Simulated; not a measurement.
# Ni4Zn2Si2S8, PBE: a self-consistent calculation at fixed positions

Program: an electronic-structure code (development build), plane waves with its own PAW datasets. The cell is a known structure type with other elements put in, then strained and with its atoms displaced. It was generated, and needn't be a real material.

## Input

Lengths are in Å, energies in eV and positions fractional. Keys for the starting density, mixing and convergence are left out.

```yaml
crystal:
  lattice:
    - [7.370463, -0.013161, 0.014583]
    - [-0.011325, 6.324216, -0.01969]
    - [0.012038, -0.018888, 6.093283]
  atoms:
    - { symbol: Ni, position: [0.229778, 0.170988, 0.345634] }
    - { symbol: Ni, position: [0.275222, 0.842401, 0.825223] }
    - { symbol: Ni, position: [0.74614, 0.180315, 0.309235] }
    - { symbol: Ni, position: [0.759182, 0.782576, 0.845353] }
    - { symbol: Zn, position: [0.006402, 0.350793, 0.838121] }
    - { symbol: Zn, position: [0.471848, 0.585605, 0.373272] }
    - { symbol: Si, position: [0.004885, 0.648236, 0.326768] }
    - { symbol: Si, position: [0.482095, 0.306734, 0.843213] }
    - { symbol: S, position: [0.013506, 0.344281, 0.489949] }
    - { symbol: S, position: [0.479697, 0.637559, 0.982675] }
    - { symbol: S, position: [0.008636, 0.65154, 0.979748] }
    - { symbol: S, position: [0.516734, 0.33687, 0.469809] }
    - { symbol: S, position: [0.245031, 0.177949, 0.976912] }
    - { symbol: S, position: [0.260245, 0.817849, 0.421425] }
    - { symbol: S, position: [0.74665, 0.19732, 0.97558] }
    - { symbol: S, position: [0.762147, 0.804235, 0.458656] }
kpoints:
  mp_grid: { grid: [3, 3, 3], shift: [0.0, 0.5, 0.0] }
magnetization:
  spin_polarized: false
scf:
  occupations: { method: fermi_dirac }
  lower_state_search: "off"
hamiltonian:
  pseudopotentials: { kind: paw }
  xc: pbe
basis:
  ecutwfc: 420
```

## Result

- Free energy: -38486.5468 eV per cell, -2405.4092 eV per atom (its zero depends on the PAW datasets)
- Energy extrapolated to zero smearing: -38486.2846 eV per cell
- Valence electrons: 152
- k-points at the start of the run: 14
- Spin: not polarised

Electrons near each atom are the smooth valence density's integral over a sphere (radii in Å: Ni 1.38, Zn 1.40, Si 1.40, S 1.32). The spheres may overlap, only waves up to 11 Å⁻¹ are summed, and the values aren't ionic charges.

| Atom | Electrons |
|---|---|
| Ni 1 | 17.82 |
| Ni 2 | 17.54 |
| Ni 3 | 17.84 |
| Ni 4 | 17.48 |
| Zn 5 | 12.03 |
| Zn 6 | 12.44 |
| Si 7 | 3.87 |
| Si 8 | 3.75 |
| S 9 | 5.72 |
| S 10 | 5.48 |
| S 11 | 5.74 |
| S 12 | 6.25 |
| S 13 | 5.65 |
| S 14 | 5.55 |
| S 15 | 5.62 |
| S 16 | 5.40 |

Long-wave Fourier components of the smooth valence density, as its integral over the cell times exp(-iG·r), in electrons:

| h k l | d, Å | Re | Im |
|---|---|---|---|
| 1 0 0 | 7.370 | 0.37 | -3.33 |
| 0 1 0 | 6.324 | 5.23 | -3.54 |
| 0 0 1 | 6.093 | 0.54 | -1.59 |
| 1 -1 0 | 4.808 | 2.50 | 6.90 |
| 1 1 0 | 4.791 | 1.03 | -16.2 |
| 1 0 1 | 4.705 | 9.30 | 14.4 |
| 1 0 -1 | 4.687 | 7.13 | -5.10 |
| 0 1 -1 | 4.402 | 34.8 | 17.9 |
| 0 1 1 | 4.374 | -31.3 | 15.4 |
| 1 -1 1 | 3.788 | -6.28 | -7.21 |
| 1 1 -1 | 3.770 | -16.6 | 14.4 |
| 1 1 1 | 3.762 | 0.13 | -16.3 |
| 1 -1 -1 | 3.761 | -10.1 | 5.25 |
| 2 0 0 | 3.685 | -37.2 | 4.42 |

This state isn't known to be the ground state.
